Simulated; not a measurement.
# Sm4Pb2Zn10, PBE: a self-consistent calculation at fixed positions

Program: an electronic-structure code (development build), plane waves with its own PAW datasets. The cell is a known structure type with other elements put in, then strained and with its atoms displaced. It was generated, and needn't be a real material.

## Input

Lengths are in Å, energies in eV and positions fractional. Keys for the starting density, mixing and convergence are left out.

```yaml
crystal:
  lattice:
    - [4.437195, -0.017155, -0.042489]
    - [2.250569, -7.93214, 0.015194]
    - [0.086882, 0.039979, -8.898697]
  atoms:
    - { symbol: Sm, position: [0.779132, 0.428699, 0.738696] }
    - { symbol: Sm, position: [0.17281, 0.6008, 0.268332] }
    - { symbol: Sm, position: [0.981459, 0.022176, 0.981963] }
    - { symbol: Sm, position: [0.948108, 0.011456, 0.524555] }
    - { symbol: Pb, position: [0.489803, 0.100046, 0.757371] }
    - { symbol: Pb, position: [0.578649, 0.921502, 0.2381] }
    - { symbol: Zn, position: [0.173103, 0.642389, 0.914093] }
    - { symbol: Zn, position: [0.795504, 0.390144, 0.392402] }
    - { symbol: Zn, position: [0.817031, 0.349661, 0.100181] }
    - { symbol: Zn, position: [0.144495, 0.640042, 0.59986] }
    - { symbol: Zn, position: [0.346666, 0.338252, 0.983043] }
    - { symbol: Zn, position: [0.709644, 0.662598, 0.4884] }
    - { symbol: Zn, position: [0.672555, 0.669475, 0.015066] }
    - { symbol: Zn, position: [0.383905, 0.324953, 0.528161] }
    - { symbol: Zn, position: [0.614801, 0.786904, 0.761624] }
    - { symbol: Zn, position: [0.384519, 0.212315, 0.236955] }
kpoints:
  mp_grid: { grid: [4, 3, 2], shift: [0.5, 0.0, 0.0] }
magnetization:
  spin_polarized: false
scf:
  occupations: { method: fermi_dirac }
  lower_state_search: "off"
hamiltonian:
  pseudopotentials: { kind: paw }
  xc: pbe
basis:
  ecutwfc: 420
```

## Result

- Free energy: -89965.5434 eV per cell, -5622.8465 eV per atom (its zero depends on the PAW datasets)
- Energy extrapolated to zero smearing: -89963.9503 eV per cell
- Valence electrons: 212
- k-points at the start of the run: 12
- Spin: not polarised

Electrons near each atom are the smooth valence density's integral over a sphere (radii in Å: Sm 1.40, Pb 1.40, Zn 1.40). The spheres may overlap, only waves up to 11 Å⁻¹ are summed, and the values aren't ionic charges.

| Atom | Electrons |
|---|---|
| Sm 1 | 13.80 |
| Sm 2 | 13.79 |
| Sm 3 | 13.76 |
| Sm 4 | 13.74 |
| Pb 5 | 12.43 |
| Pb 6 | 12.31 |
| Zn 7 | 11.46 |
| Zn 8 | 11.50 |
| Zn 9 | 11.49 |
| Zn 10 | 11.61 |
| Zn 11 | 11.51 |
| Zn 12 | 11.70 |
| Zn 13 | 11.48 |
| Zn 14 | 11.46 |
| Zn 15 | 11.48 |
| Zn 16 | 11.51 |

Long-wave Fourier components of the smooth valence density, as its integral over the cell times exp(-iG·r), in electrons:

| h k l | d, Å | Re | Im |
|---|---|---|---|
| 0 0 1 | 8.897 | 1.66 | 4.02 |
| 0 1 0 | 7.923 | -21.5 | -1.17 |
| 0 1 -1 | 5.944 | 13.5 | -4.25 |
| 0 1 1 | 5.890 | -4.63 | 0.14 |
| 0 0 2 | 4.449 | 11.4 | -2.90 |
| 1 1 0 | 4.281 | -11.4 | 12.5 |
| 1 0 0 | 4.263 | -6.78 | 15.9 |
| 0 2 0 | 3.962 | -2.28 | -8.30 |
| 0 1 -2 | 3.894 | -2.63 | 2.58 |
| 1 1 1 | 3.882 | 2.54 | -0.79 |
| 1 0 1 | 3.877 | -7.75 | -6.14 |
| 0 1 2 | 3.864 | -13.8 | -3.08 |
| 1 1 -1 | 3.833 | -1.77 | -8.16 |
| 1 0 -1 | 3.813 | 2.29 | -4.25 |

This state isn't known to be the ground state.
